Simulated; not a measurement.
# Ge8Rh8Lu8, r2SCAN: a self-consistent calculation at fixed positions

Program: an electronic-structure code (development build), plane waves with its own PAW datasets. The cell is a slab in vacuum. It was generated, and needn't be a real material.

## Input

Lengths are in Å, energies in eV and positions fractional. Keys for the starting density, mixing and convergence are left out.

```yaml
crystal:
  lattice:
    - [4.374148, 0.0, 0.0]
    - [-0.000299, 10.431261, 0.0]
    - [0.0, 0.0, 26.0072704]
  atoms:
    - { symbol: Ge, position: [0.215606, 0.212925, 0.47781327] }
    - { symbol: Ge, position: [0.253729, 0.734402, 0.672323] }
    - { symbol: Ge, position: [0.755166, 0.961198, 0.35581996] }
    - { symbol: Ge, position: [0.747093, 0.473641, 0.5529989] }
    - { symbol: Ge, position: [0.209341, 0.569574, 0.43526606] }
    - { symbol: Ge, position: [0.273018, 0.139889, 0.62485295] }
    - { symbol: Ge, position: [0.726186, 0.365214, 0.32683169] }
    - { symbol: Ge, position: [0.763496, 0.889699, 0.5228704] }
    - { symbol: Rh, position: [0.229034, 0.446145, 0.32973193] }
    - { symbol: Rh, position: [0.234604, 0.013232, 0.54696184] }
    - { symbol: Rh, position: [0.750365, 0.654823, 0.48477055] }
    - { symbol: Rh, position: [0.767452, 0.212893, 0.67316832] }
    - { symbol: Rh, position: [0.20658, 0.911875, 0.3279522] }
    - { symbol: Rh, position: [0.228497, 0.447204, 0.521026] }
    - { symbol: Rh, position: [0.803423, 0.090917, 0.44898743] }
    - { symbol: Rh, position: [0.735007, 0.643221, 0.64983466] }
    - { symbol: Lu, position: [0.249506, 0.148284, 0.35185519] }
    - { symbol: Lu, position: [0.263855, 0.731972, 0.553487] }
    - { symbol: Lu, position: [0.718423, 0.685357, 0.35189619] }
    - { symbol: Lu, position: [0.778827, 0.209868, 0.55824347] }
    - { symbol: Lu, position: [0.196147, 0.88765, 0.43025096] }
    - { symbol: Lu, position: [0.22779, 0.429474, 0.62509897] }
    - { symbol: Lu, position: [0.694615, 0.385396, 0.43024938] }
    - { symbol: Lu, position: [0.805773, 0.942207, 0.63989749] }
kpoints:
  mp_grid: { grid: [4, 2, 1], shift: [0.5, 0.0, 0.0] }
magnetization:
  spin_polarized: false
scf:
  occupations: { method: fermi_dirac, width: 0.023 }
  lower_state_search: "off"
hamiltonian:
  pseudopotentials: { kind: paw }
  xc: r2scan
efield:
  axis: 3
  dipole_correction: true
basis:
  ecutwfc: 500
```

## Result

- Free energy: -203704.3297 eV per cell, -8487.6804 eV per atom (its zero depends on the PAW datasets)
- Energy extrapolated to zero smearing: -203704.3136 eV per cell
- Valence electrons: 448
- k-points at the start of the run: 4
- Spin: not polarised

Electrons near each atom are the smooth valence density's integral over a sphere (radii in Å: Ge 1.40, Rh 1.40, Lu 1.40). The spheres may overlap, only waves up to 11 Å⁻¹ are summed, and the values aren't ionic charges.

| Atom | Electrons |
|---|---|
| Ge 1 | 13.12 |
| Ge 2 | 12.96 |
| Ge 3 | 13.46 |
| Ge 4 | 13.36 |
| Ge 5 | 12.97 |
| Ge 6 | 13.16 |
| Ge 7 | 13.21 |
| Ge 8 | 13.10 |
| Rh 9 | 16.21 |
| Rh 10 | 16.35 |
| Rh 11 | 16.25 |
| Rh 12 | 16.07 |
| Rh 13 | 16.59 |
| Rh 14 | 16.53 |
| Rh 15 | 16.25 |
| Rh 16 | 16.18 |
| Lu 17 | 22.80 |
| Lu 18 | 22.82 |
| Lu 19 | 22.61 |
| Lu 20 | 22.91 |
| Lu 21 | 22.87 |
| Lu 22 | 22.78 |
| Lu 23 | 22.83 |
| Lu 24 | 22.70 |

Long-wave Fourier components of the smooth valence density, as the integral over the cell of the density times exp(-iG·r), in electrons:

| h k l | d, Å | Re | Im |
|---|---|---|---|
| 0 0 1 | 26.007 | -339 | -10.1 |
| 0 0 2 | 13.004 | 104 | 3.08 |
| 0 1 0 | 10.431 | 5.93 | -5.43 |
| 0 1 1 | 9.681 | -4.81 | 3.49 |
| 0 1 -1 | 9.681 | -1.47 | 5.64 |
| 0 0 3 | 8.669 | 71.6 | 16.9 |
| 0 1 2 | 8.137 | -5.40 | 1.05 |
| 0 1 -2 | 8.137 | -2.49 | -6.36 |
| 0 1 3 | 6.667 | 18.4 | -4.78 |
| 0 1 -3 | 6.667 | 4.19 | 5.52 |
| 0 0 4 | 6.502 | -84.1 | -28.7 |
| 0 1 4 | 5.518 | -20.8 | 4.43 |
| 0 1 -4 | 5.518 | -5.89 | 2.01 |
| 0 2 0 | 5.216 | 8.90 | 7.93 |

This state isn't known to be the ground state.
